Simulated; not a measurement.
# PdHgCl6Cs2, a composed functional: a self-consistent calculation at fixed positions

Program: an electronic-structure code (development build), plane waves with its own PAW datasets. The cell is a slab in vacuum. It was generated, and needn't be a real material.

## Input

Lengths are in Å, energies in eV and positions fractional. Keys for the starting density, mixing and convergence are left out.

```yaml
crystal:
  lattice:
    - [7.498839, 0.0, 0.0]
    - [3.68324, 6.542109, 0.0]
    - [0.0, 0.0, 21.73232417]
  atoms:
    - { symbol: Pd, position: [0.986864, 0.938211, 0.39112246] }
    - { symbol: Hg, position: [0.326684, 0.255687, 0.52134753] }
    - { symbol: Cl, position: [0.16688, 0.557489, 0.46953347] }
    - { symbol: Cl, position: [0.457301, 0.966756, 0.58575504] }
    - { symbol: Cs, position: [0.99974, 0.917332, 0.60105356] }
    - { symbol: Cs, position: [0.634636, 0.637562, 0.4601513] }
    - { symbol: Cl, position: [0.11186, 0.106964, 0.45444851] }
    - { symbol: Cl, position: [0.676861, 0.117482, 0.4463103] }
    - { symbol: Cl, position: [0.511647, 0.441284, 0.60887754] }
    - { symbol: Cl, position: [0.944497, 0.464592, 0.605109] }
kpoints:
  mp_grid: { grid: [3, 3, 1], shift: [0.0, 0.0, 0.0] }
magnetization:
  spin_polarized: false
scf:
  occupations: { method: fermi_dirac }
  lower_state_search: "off"
hamiltonian:
  pseudopotentials: { kind: paw }
  xc: { exchange: b88, correlation: none }
efield:
  axis: 3
  dipole_correction: true
basis:
  ecutwfc: 420
```

## Result

- Free energy: -38271.6006 eV per cell, -3827.1601 eV per atom (its zero depends on the PAW datasets)
- Energy extrapolated to zero smearing: -38271.4920 eV per cell
- Valence electrons: 98
- k-points at the start of the run: 5
- Spin: not polarised

Electrons near each atom are the smooth valence density's integral over a sphere (radii in Å: Pd 1.40, Hg 1.40, Cl 1.28, Cs 1.40). The spheres may overlap, only waves up to 11 Å⁻¹ are summed, and the values aren't ionic charges.

| Atom | Electrons |
|---|---|
| Pd 1 | 17.02 |
| Hg 2 | 18.58 |
| Cl 3 | 6.25 |
| Cl 4 | 6.18 |
| Cs 5 | 6.65 |
| Cs 6 | 6.65 |
| Cl 7 | 6.19 |
| Cl 8 | 6.18 |
| Cl 9 | 6.04 |
| Cl 10 | 6.05 |

Long-wave Fourier components of the smooth valence density, as its integral over the cell times exp(-iG·r), in electrons:

| h k l | d, Å | Re | Im |
|---|---|---|---|
| 0 0 1 | 21.732 | -85.7 | 1.14 |
| 0 0 2 | 10.866 | 54.6 | -0.72 |
| 0 0 3 | 7.244 | -18.8 | -1.50 |
| 0 1 0 | 6.542 | 13.5 | -11.3 |
| 1 0 0 | 6.534 | 8.89 | -12.1 |
| 1 1 0 | 6.478 | 1.06 | 14.3 |
| 0 1 1 | 6.264 | -5.53 | 1.21 |
| 0 1 -1 | 6.264 | -15.5 | 23.3 |
| 1 0 1 | 6.258 | -1.99 | 2.20 |
| 1 0 -1 | 6.258 | -8.13 | 23.2 |
| 1 1 1 | 6.208 | 6.28 | -22.9 |
| 1 1 -1 | 6.208 | -0.89 | -2.18 |
| 0 1 2 | 5.605 | -5.37 | 1.92 |
| 0 1 -2 | 5.605 | 10.9 | -30.7 |

This state isn't known to be the ground state.
